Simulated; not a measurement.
# Rh6La2B2, PBE: a self-consistent calculation at fixed positions

Program: an electronic-structure code (development build), plane waves with its own PAW datasets. The cell is strained, with displaced atoms. It was generated, and needn't be a real material.

## Input

Lengths are in Å, energies in eV and positions fractional. Keys for the starting density, mixing and convergence are left out.

```yaml
crystal:
  lattice:
    - [8.829874, -0.332272, 0.079798]
    - [-0.166136, 4.426168, 0.139284]
    - [0.039899, 0.139284, 4.328952]
  atoms:
    - { symbol: Rh, position: [0.005873, 0.486833, 0.506488] }
    - { symbol: Rh, position: [0.500553, 0.498718, 0.482977] }
    - { symbol: Rh, position: [0.251187, 0.011777, 0.51375] }
    - { symbol: Rh, position: [0.752826, 0.007958, 0.484858] }
    - { symbol: Rh, position: [0.269437, 0.481, 0.01776] }
    - { symbol: Rh, position: [0.738112, 0.511029, 0.988716] }
    - { symbol: La, position: [0.006422, 0.994475, 0.00391] }
    - { symbol: La, position: [0.490441, 0.000643, 0.983277] }
    - { symbol: B, position: [0.253628, 0.511072, 0.512499] }
    - { symbol: B, position: [0.758694, 0.483219, 0.491138] }
kpoints:
  mp_grid: { grid: [2, 4, 4], shift: [0.5, 0.0, 0.5] }
magnetization:
  spin_polarized: false
scf:
  occupations: { method: fermi_dirac }
  lower_state_search: "off"
hamiltonian:
  pseudopotentials: { kind: paw }
  xc: pbe
basis:
  ecutwfc: 420
```

## Result

- Free energy: -51235.4139 eV per cell, -5123.5414 eV per atom (its zero depends on the PAW datasets)
- Energy extrapolated to zero smearing: -51235.2904 eV per cell
- Valence electrons: 130
- k-points at the start of the run: 16
- Spin: not polarised

Electrons near each atom are the smooth valence density's integral over a sphere (radii in Å: Rh 1.40, La 1.40, B 1.15). The spheres may overlap, only waves up to 11 Å⁻¹ are summed, and the values aren't ionic charges.

| Atom | Electrons |
|---|---|
| Rh 1 | 16.26 |
| Rh 2 | 16.26 |
| Rh 3 | 16.29 |
| Rh 4 | 16.23 |
| Rh 5 | 16.33 |
| Rh 6 | 16.25 |
| La 7 | 8.27 |
| La 8 | 8.33 |
| B 9 | 3.02 |
| B 10 | 2.99 |

Long-wave Fourier components of the smooth valence density, as its integral over the cell times exp(-iG·r), in electrons:

| h k l | d, Å | Re | Im |
|---|---|---|---|
| 1 0 0 | 8.810 | -2.92 | -1.43 |
| 0 1 0 | 4.410 | -17.9 | -3.49 |
| 2 0 0 | 4.405 | -17.5 | 1.45 |
| 0 0 1 | 4.322 | -17.9 | -0.98 |
| 1 -1 0 | 4.069 | 5.12 | 0.37 |
| 1 0 1 | 3.914 | -2.46 | 1.18 |
| 1 0 -1 | 3.847 | -3.05 | -1.23 |
| 1 1 0 | 3.829 | 0.21 | -0.86 |
| 2 -1 0 | 3.242 | -11.7 | -0.73 |
| 0 1 1 | 3.192 | -10.7 | 3.49 |
| 2 0 1 | 3.119 | -9.94 | 1.39 |
| 2 0 -1 | 3.052 | -10.8 | 1.19 |
| 1 -1 -1 | 3.039 | 0.37 | 0.20 |
| 2 1 0 | 3.004 | -10.9 | 1.42 |

This state isn't known to be the ground state.
